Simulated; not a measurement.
# Si2SmCu2, r2SCAN: a self-consistent calculation at fixed positions

Program: an electronic-structure code (development build), plane waves with its own PAW datasets. The cell is a known structure type with other elements put in, at an estimated volume. It was generated, and needn't be a real material.

## Input

Lengths are in Å, energies in eV and positions fractional. Keys for the starting density, mixing and convergence are left out.

```yaml
crystal:
  lattice:
    - [0.0, 4.02926992, 0.0]
    - [4.02926992, 0.0, 0.0]
    - [2.01463496, 2.01463496, -5.16585538]
  atoms:
    - { symbol: Si, position: [0.378, 0.378, 0.244] }
    - { symbol: Si, position: [0.622, 0.622, 0.756] }
    - { symbol: Sm, position: [0.0, 0.0, 0.0] }
    - { symbol: Cu, position: [0.75, 0.25, 0.5] }
    - { symbol: Cu, position: [0.25, 0.75, 0.5] }
kpoints:
  mp_grid: { grid: [5, 5, 4], shift: [0.0, 0.0, 0.5] }
magnetization:
  spin_polarized: false
scf:
  occupations: { method: methfessel_paxton, width: 0.112 }
hamiltonian:
  pseudopotentials: { kind: paw }
  xc: r2scan
basis:
  ecutwfc: 500
```

## Result

- Free energy: -22796.4908 eV per cell, -4559.2982 eV per atom (its zero depends on the PAW datasets)
- Energy extrapolated to zero smearing: -22796.4933 eV per cell
- Valence electrons: 62
- k-points at the start of the run: 30
- Spin: not polarised

Electrons near each atom are the smooth valence density's integral over a sphere (radii in Å: Si 1.40, Sm 1.40, Cu 1.40). The spheres may overlap, only waves up to 11 Å⁻¹ are summed, and the values aren't ionic charges.

| Atom | Electrons |
|---|---|
| Si 1 | 3.53 |
| Si 2 | 3.53 |
| Sm 3 | 13.72 |
| Cu 4 | 18.77 |
| Cu 5 | 18.77 |

Long-wave Fourier components of the smooth valence density, as its integral over the cell times exp(-iG·r), in electrons:

| h k l | d, Å | Re | Im |
|---|---|---|---|
| 0 0 1 | 5.166 | -21.6 | 0.00 |
| 0 1 0 | 3.754 | 7.86 | 0.00 |
| 0 1 1 | 3.754 | 7.86 | 0.00 |
| 1 0 0 | 3.754 | 7.86 | 0.00 |
| 1 0 1 | 3.754 | 7.86 | 0.00 |
| 1 1 1 | 2.849 | -18.5 | 0.00 |
| 1 -1 0 | 2.849 | -18.5 | 0.00 |
| 0 1 2 | 2.618 | 8.36 | 0.00 |
| 0 1 -1 | 2.618 | 8.36 | 0.00 |
| 1 0 2 | 2.618 | 8.36 | 0.00 |
| 1 0 -1 | 2.618 | 8.36 | 0.00 |
| 0 0 2 | 2.583 | 33.0 | 0.00 |
| 1 1 0 | 2.495 | 33.5 | 0.00 |
| 1 1 2 | 2.495 | 33.5 | 0.00 |

This state isn't known to be the ground state.
